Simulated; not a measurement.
# CdPdCl6, a composed functional: a self-consistent calculation at fixed positions

Program: an electronic-structure code (development build), plane waves with its own PAW datasets. The cell is a known structure type with other elements put in, at an estimated volume. It was generated, and needn't be a real material.

## Input

Lengths are in Å, energies in eV and positions fractional. Keys for the starting density, mixing and convergence are left out.

```yaml
crystal:
  lattice:
    - [3.176137, 5.501229, 0.0]
    - [-3.176137, 5.501229, 0.0]
    - [0.0, -3.667486, 5.798204]
  atoms:
    - { symbol: Cd, position: [0.5, 0.5, 0.5] }
    - { symbol: Pd, position: [0.0, 0.0, 0.0] }
    - { symbol: Cl, position: [0.22, 0.63, 0.775] }
    - { symbol: Cl, position: [0.925, 0.22, 0.775] }
    - { symbol: Cl, position: [0.63, 0.925, 0.775] }
    - { symbol: Cl, position: [0.78, 0.37, 0.225] }
    - { symbol: Cl, position: [0.075, 0.78, 0.225] }
    - { symbol: Cl, position: [0.37, 0.075, 0.225] }
kpoints:
  mp_grid: { grid: [4, 4, 3], shift: [0.0, 0.0, 0.5] }
magnetization:
  spin_polarized: false
scf:
  occupations: { method: cold, width: 0.042 }
  lower_state_search: "off"
hamiltonian:
  pseudopotentials: { kind: paw }
  xc: { exchange: r2scan, correlation: pbe }
basis:
  ecutwfc: 500
```

## Result

- Free energy: -21760.8893 eV per cell, -2720.1112 eV per atom (its zero depends on the PAW datasets)
- Energy extrapolated to zero smearing: -21760.8893 eV per cell
- Valence electrons: 80
- k-points at the start of the run: 26
- Spin: not polarised

Electrons near each atom are the smooth valence density's integral over a sphere (radii in Å: Cd 1.40, Pd 1.40, Cl 1.28). The spheres may overlap, only waves up to 11 Å⁻¹ are summed, and the values aren't ionic charges.

| Atom | Electrons |
|---|---|
| Cd 1 | 18.35 |
| Pd 2 | 17.60 |
| Cl 3 | 6.24 |
| Cl 4 | 6.24 |
| Cl 5 | 6.24 |
| Cl 6 | 6.24 |
| Cl 7 | 6.24 |
| Cl 8 | 6.24 |

Long-wave Fourier components of the smooth valence density, as its integral over the cell times exp(-iG·r), in electrons:

| h k l | d, Å | Re | Im |
|---|---|---|---|
| 0 0 1 | 5.798 | 3.64 | 0.00 |
| 0 1 0 | 5.245 | 2.52 | 0.00 |
| 1 0 0 | 5.245 | 2.52 | 0.00 |
| 1 1 -1 | 5.245 | 2.52 | 0.00 |
| 0 1 -1 | 4.649 | 33.5 | 0.00 |
| 1 0 -1 | 4.649 | 33.5 | 0.00 |
| 1 1 0 | 4.649 | 33.5 | 0.00 |
| 0 1 1 | 3.412 | 25.6 | 0.00 |
| 1 0 1 | 3.412 | 25.6 | 0.00 |
| 1 1 -2 | 3.412 | 25.6 | 0.00 |
| 1 2 -1 | 3.176 | 15.3 | 0.00 |
| 2 1 -1 | 3.176 | 15.3 | 0.00 |
| 1 -1 0 | 3.176 | 15.3 | 0.00 |
| 0 1 -2 | 2.940 | -4.20 | 0.00 |

This state isn't known to be the ground state.
